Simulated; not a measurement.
# Ge4La2, r2SCAN: a self-consistent calculation at fixed positions

Program: an electronic-structure code (development build), plane waves with its own PAW datasets. The cell is a known structure type with other elements put in, then strained and with its atoms displaced. It was generated, and needn't be a real material.

## Input

Lengths are in Å, energies in eV and positions fractional. Keys for the starting density, mixing and convergence are left out.

```yaml
crystal:
  lattice:
    - [-0.089748, 4.203996, 0.020161]
    - [4.197989, -0.089748, -0.005734]
    - [2.063779, 2.023166, -7.294504]
  atoms:
    - { symbol: Ge, position: [0.408182, 0.429027, 0.163016] }
    - { symbol: Ge, position: [0.168937, 0.669267, 0.661053] }
    - { symbol: Ge, position: [0.330035, 0.860647, 0.330561] }
    - { symbol: Ge, position: [0.565976, 0.581964, 0.831832] }
    - { symbol: La, position: [0.979944, 0.999375, 0.010783] }
    - { symbol: La, position: [0.749745, 0.265101, 0.495443] }
kpoints:
  mp_grid: { grid: [5, 5, 3], shift: [0.5, 0.0, 0.5] }
magnetization:
  spin_polarized: false
scf:
  occupations: { method: fermi_dirac }
  lower_state_search: "off"
hamiltonian:
  pseudopotentials: { kind: paw }
  xc: r2scan
basis:
  ecutwfc: 500
```

## Result

- Free energy: -29744.8737 eV per cell, -4957.4790 eV per atom (its zero depends on the PAW datasets)
- Energy extrapolated to zero smearing: -29744.8309 eV per cell
- Valence electrons: 78
- k-points at the start of the run: 38
- Spin: not polarised

Electrons near each atom are the smooth valence density's integral over a sphere (radii in Å: Ge 1.40, La 1.40). The spheres may overlap, only waves up to 11 Å⁻¹ are summed, and the values aren't ionic charges.

| Atom | Electrons |
|---|---|
| Ge 1 | 13.35 |
| Ge 2 | 13.30 |
| Ge 3 | 13.35 |
| Ge 4 | 13.30 |
| La 5 | 8.28 |
| La 6 | 8.28 |

Long-wave Fourier components of the smooth valence density, as its integral over the cell times exp(-iG·r), in electrons:

| h k l | d, Å | Re | Im |
|---|---|---|---|
| 0 0 1 | 7.301 | -0.06 | -1.01 |
| 1 0 0 | 4.047 | -13.6 | -14.4 |
| 0 1 1 | 4.035 | -13.9 | -14.3 |
| 0 1 0 | 4.029 | -12.6 | 13.1 |
| 1 0 1 | 4.027 | -13.4 | 11.8 |
| 0 0 2 | 3.651 | -10.3 | -1.32 |
| 1 0 -1 | 3.195 | 3.43 | -2.98 |
| 0 1 2 | 3.182 | 4.77 | -2.95 |
| 0 1 -1 | 3.174 | 3.96 | 5.99 |
| 1 0 2 | 3.166 | 4.29 | 4.21 |
| 1 -1 0 | 3.034 | 0.04 | 0.47 |
| 1 1 1 | 2.907 | 0.01 | 2.89 |
| 1 -1 -1 | 2.810 | 27.0 | 2.59 |
| 1 -1 1 | 2.793 | 24.3 | 2.86 |

This state isn't known to be the ground state.
